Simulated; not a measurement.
# Bi4As4Na4, r2SCAN: a self-consistent calculation at fixed positions

Program: an electronic-structure code (development build), plane waves with its own PAW datasets. The cell is a known structure type with other elements put in, at an estimated volume. It was generated, and needn't be a real material.

## Input

Lengths are in Å, energies in eV and positions fractional. Keys for the starting density, mixing and convergence are left out.

```yaml
crystal:
  lattice:
    - [7.817914, 0.0, 0.0]
    - [0.0, 4.613766, 0.0]
    - [0.0, 0.0, 8.300858]
  atoms:
    - { symbol: Bi, position: [0.3498, 0.75, 0.0745] }
    - { symbol: Bi, position: [0.1502, 0.25, 0.5745] }
    - { symbol: Bi, position: [0.8498, 0.75, 0.4255] }
    - { symbol: Bi, position: [0.6502, 0.25, 0.9255] }
    - { symbol: As, position: [0.7209, 0.75, 0.1092] }
    - { symbol: As, position: [0.7791, 0.25, 0.6092] }
    - { symbol: As, position: [0.2209, 0.75, 0.3908] }
    - { symbol: As, position: [0.2791, 0.25, 0.8908] }
    - { symbol: Na, position: [0.4839, 0.75, 0.6732] }
    - { symbol: Na, position: [0.0161, 0.25, 0.1732] }
    - { symbol: Na, position: [0.9839, 0.75, 0.8268] }
    - { symbol: Na, position: [0.5161, 0.25, 0.3268] }
kpoints:
  mp_grid: { grid: [3, 4, 2], shift: [0.5, 0.5, 0.5] }
magnetization:
  spin_polarized: false
scf:
  occupations: { method: fermi_dirac }
  lower_state_search: "off"
hamiltonian:
  pseudopotentials: { kind: paw }
  xc: r2scan
basis:
  ecutwfc: 500
```

## Result

- Free energy: -75057.0711 eV per cell, -6254.7559 eV per atom (its zero depends on the PAW datasets)
- Energy extrapolated to zero smearing: -75056.9443 eV per cell
- Valence electrons: 156
- k-points at the start of the run: 4
- Spin: not polarised

Electrons near each atom are the smooth valence density's integral over a sphere (radii in Å: Bi 1.40, As 1.40, Na 1.40). The spheres may overlap, only waves up to 11 Å⁻¹ are summed, and the values aren't ionic charges.

| Atom | Electrons |
|---|---|
| Bi 1 | 12.88 |
| Bi 2 | 12.88 |
| Bi 3 | 12.88 |
| Bi 4 | 12.88 |
| As 5 | 14.04 |
| As 6 | 14.04 |
| As 7 | 14.04 |
| As 8 | 14.04 |
| Na 9 | 8.25 |
| Na 10 | 8.25 |
| Na 11 | 8.25 |
| Na 12 | 8.25 |

Long-wave Fourier components of the smooth valence density, as its integral over the cell times exp(-iG·r), in electrons:

| h k l | d, Å | Re | Im |
|---|---|---|---|
| 1 0 1 | 5.691 | -18.2 | 0.00 |
| 1 0 -1 | 5.691 | -18.2 | 0.00 |
| 0 0 2 | 4.150 | 17.3 | 0.00 |
| 0 1 1 | 4.033 | 22.5 | 0.00 |
| 0 1 -1 | 4.033 | -22.5 | 0.00 |
| 2 0 0 | 3.909 | -27.5 | 0.00 |
| 1 0 2 | 3.666 | 16.5 | 0.00 |
| 1 0 -2 | 3.666 | -16.5 | 0.00 |
| 1 1 1 | 3.584 | -8.41 | 0.00 |
| 1 1 -1 | 3.584 | -8.41 | 0.00 |
| 1 -1 1 | 3.584 | 8.41 | 0.00 |
| 1 -1 -1 | 3.584 | 8.41 | 0.00 |
| 2 0 1 | 3.537 | 0.69 | 0.00 |
| 2 0 -1 | 3.537 | -0.69 | 0.00 |

This state isn't known to be the ground state.
